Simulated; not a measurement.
# Sb2Tm2, PBE: a self-consistent calculation at fixed positions

Program: an electronic-structure code (development build), plane waves with its own PAW datasets. The cell is strained, with displaced atoms. It was generated, and needn't be a real material.

## Input

Lengths are in Å, energies in eV and positions fractional. Keys for the starting density, mixing and convergence are left out.

```yaml
crystal:
  lattice:
    - [-3.007225, 0.136647, 2.992371]
    - [3.082791, -0.027858, 3.067936]
    - [-0.164505, 6.05261, 0.108789]
  atoms:
    - { symbol: Sb, position: [0.074445, 0.050752, 0.037704] }
    - { symbol: Sb, position: [0.494668, 0.486558, 0.523289] }
    - { symbol: Tm, position: [0.970321, 0.979009, 0.482177] }
    - { symbol: Tm, position: [0.523782, 0.574411, 0.965756] }
kpoints:
  mp_grid: { grid: [4, 4, 3], shift: [0.5, 0.0, 0.0] }
magnetization:
  spin_polarized: false
scf:
  occupations: { method: fermi_dirac }
  lower_state_search: "off"
hamiltonian:
  pseudopotentials: { kind: paw }
  xc: pbe
basis:
  ecutwfc: 420
```

## Result

- Free energy: -38794.2810 eV per cell, -9698.5703 eV per atom (its zero depends on the PAW datasets)
- Energy extrapolated to zero smearing: -38793.9033 eV per cell
- Valence electrons: 76
- k-points at the start of the run: 24
- Spin: not polarised

Electrons near each atom are the smooth valence density's integral over a sphere (radii in Å: Sb 1.40, Tm 1.40). The spheres may overlap, only waves up to 11 Å⁻¹ are summed, and the values aren't ionic charges.

| Atom | Electrons |
|---|---|
| Sb 1 | 13.33 |
| Sb 2 | 13.34 |
| Tm 3 | 20.95 |
| Tm 4 | 20.97 |

Long-wave Fourier components of the smooth valence density, as its integral over the cell times exp(-iG·r), in electrons:

| h k l | d, Å | Re | Im |
|---|---|---|---|
| 0 0 1 | 6.043 | -0.57 | 0.93 |
| 0 1 0 | 4.349 | 1.30 | 6.33 |
| 1 0 0 | 4.236 | -1.33 | 0.69 |
| 1 0 1 | 3.578 | -15.8 | -14.0 |
| 0 1 -1 | 3.551 | -10.5 | 12.0 |
| 0 1 1 | 3.509 | -14.5 | -5.84 |
| 1 0 -1 | 3.369 | -13.2 | 4.26 |
| 1 -1 0 | 3.041 | 48.8 | 4.02 |
| 1 1 0 | 3.028 | 43.2 | -9.51 |
| 0 0 2 | 3.021 | 46.3 | 3.39 |
| 1 -1 1 | 2.778 | -2.34 | 3.65 |
| 1 1 1 | 2.748 | -3.75 | -18.8 |
| 1 1 -1 | 2.668 | -5.38 | -20.1 |
| 1 -1 -1 | 2.658 | -0.06 | 2.27 |

This state isn't known to be the ground state.
